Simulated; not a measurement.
# Mg4, PBE: a self-consistent calculation at fixed positions

Program: an electronic-structure code (development build), plane waves with its own PAW datasets. The cell is a known structure type with other elements put in, then strained and with its atoms displaced. It was generated, and needn't be a real material.

## Input

Lengths are in Å, energies in eV and positions fractional. Keys for the starting density, mixing and convergence are left out.

```yaml
crystal:
  lattice:
    - [4.369226, 0.087991, -0.114189]
    - [0.087991, 4.540684, 0.012316]
    - [-0.079002, 0.008521, 3.001264]
  atoms:
    - { symbol: Mg, position: [0.004137, 0.015328, 0.995863] }
    - { symbol: Mg, position: [0.510096, 0.473168, 0.036625] }
    - { symbol: Mg, position: [0.989302, 0.491002, 0.607455] }
    - { symbol: Mg, position: [0.511598, 0.9995, 0.34675] }
kpoints:
  mp_grid: { grid: [4, 4, 6], shift: [0.5, 0.0, 0.0] }
magnetization:
  spin_polarized: false
scf:
  occupations: { method: fermi_dirac }
  lower_state_search: "off"
hamiltonian:
  pseudopotentials: { kind: paw }
  xc: pbe
basis:
  ecutwfc: 420
```

## Result

- Free energy: -7691.3609 eV per cell, -1922.8402 eV per atom (its zero depends on the PAW datasets)
- Energy extrapolated to zero smearing: -7691.3393 eV per cell
- Valence electrons: 40
- k-points at the start of the run: 48
- Spin: not polarised

Electrons near each atom are the smooth valence density's integral over a sphere (radii in Å: Mg 1.40). The spheres may overlap, only waves up to 11 Å⁻¹ are summed, and the values aren't ionic charges.

| Atom | Electrons |
|---|---|
| Mg 1 | 9.43 |
| Mg 2 | 9.44 |
| Mg 3 | 9.39 |
| Mg 4 | 9.42 |

Long-wave Fourier components of the smooth valence density, as its integral over the cell times exp(-iG·r), in electrons:

| h k l | d, Å | Re | Im |
|---|---|---|---|
| 0 1 0 | 4.538 | 0.09 | -2.68 |
| 1 0 0 | 4.362 | 0.02 | 1.48 |
| 1 1 0 | 3.209 | -0.02 | -0.52 |
| 1 -1 0 | 3.084 | -0.19 | -0.68 |
| 0 0 1 | 2.998 | 4.44 | -2.84 |
| 1 0 -1 | 2.534 | -1.40 | -11.4 |
| 0 1 1 | 2.510 | 1.59 | -9.16 |
| 0 1 -1 | 2.493 | 1.57 | 6.30 |
| 1 0 1 | 2.412 | -0.94 | 10.4 |
| 0 2 0 | 2.269 | 24.1 | 1.59 |
| 1 1 -1 | 2.228 | 19.1 | 0.24 |
| 1 -1 -1 | 2.196 | 19.8 | -1.12 |
| 2 0 0 | 2.181 | 23.8 | -1.14 |
| 1 1 1 | 2.155 | 20.7 | 0.20 |

This state isn't known to be the ground state.
